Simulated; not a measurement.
# HoGe2Al2, PBE: a self-consistent calculation at fixed positions

Program: an electronic-structure code (development build), plane waves with its own PAW datasets. The cell is a known structure type with other elements put in, then strained and with its atoms displaced. It was generated, and needn't be a real material.

## Input

Lengths are in Å, energies in eV and positions fractional. Keys for the starting density, mixing and convergence are left out.

```yaml
crystal:
  lattice:
    - [2.064347, 3.677335, -0.064163]
    - [-2.041524, 3.664158, 0.04361]
    - [-0.182304, -0.020073, 7.159685]
  atoms:
    - { symbol: Ho, position: [0.978104, 0.015631, 0.991615] }
    - { symbol: Ge, position: [0.326889, 0.329835, 0.251584] }
    - { symbol: Ge, position: [0.678334, 0.664838, 0.730168] }
    - { symbol: Al, position: [0.32827, 0.338485, 0.62986] }
    - { symbol: Al, position: [0.668104, 0.658767, 0.366051] }
kpoints:
  mp_grid: { grid: [5, 5, 3], shift: [0.5, 0.5, 0.0] }
magnetization:
  spin_polarized: false
scf:
  occupations: { method: fermi_dirac }
  lower_state_search: "off"
hamiltonian:
  pseudopotentials: { kind: paw }
  xc: pbe
basis:
  ecutwfc: 420
```

## Result

- Free energy: -20984.0594 eV per cell, -4196.8119 eV per atom (its zero depends on the PAW datasets)
- Energy extrapolated to zero smearing: -20983.7029 eV per cell
- Valence electrons: 55
- k-points at the start of the run: 38
- Spin: not polarised

Electrons near each atom are the smooth valence density's integral over a sphere (radii in Å: Ho 1.40, Ge 1.40, Al 1.40). The spheres may overlap, only waves up to 11 Å⁻¹ are summed, and the values aren't ionic charges.

| Atom | Electrons |
|---|---|
| Ho 1 | 18.95 |
| Ge 2 | 13.19 |
| Ge 3 | 13.25 |
| Al 4 | 2.15 |
| Al 5 | 2.15 |

Long-wave Fourier components of the smooth valence density, as its integral over the cell times exp(-iG·r), in electrons:

| h k l | d, Å | Re | Im |
|---|---|---|---|
| 0 0 1 | 7.152 | 14.3 | 0.86 |
| 1 1 0 | 3.671 | 2.41 | 0.58 |
| 1 0 0 | 3.590 | 4.52 | 2.24 |
| 0 0 2 | 3.576 | -6.18 | -0.83 |
| 0 1 0 | 3.571 | 3.50 | -1.67 |
| 1 1 -1 | 3.273 | -0.52 | 0.75 |
| 1 0 -1 | 3.272 | 32.7 | -0.17 |
| 1 1 1 | 3.259 | 31.5 | 2.33 |
| 0 1 1 | 3.251 | -1.33 | -1.89 |
| 1 0 1 | 3.149 | -2.30 | 1.98 |
| 0 1 -1 | 3.143 | 31.4 | -2.84 |
| 1 0 -2 | 2.596 | 18.3 | -0.39 |
| 0 1 2 | 2.582 | 22.6 | 1.49 |
| 1 1 -2 | 2.568 | 23.4 | -2.13 |

This state isn't known to be the ground state.
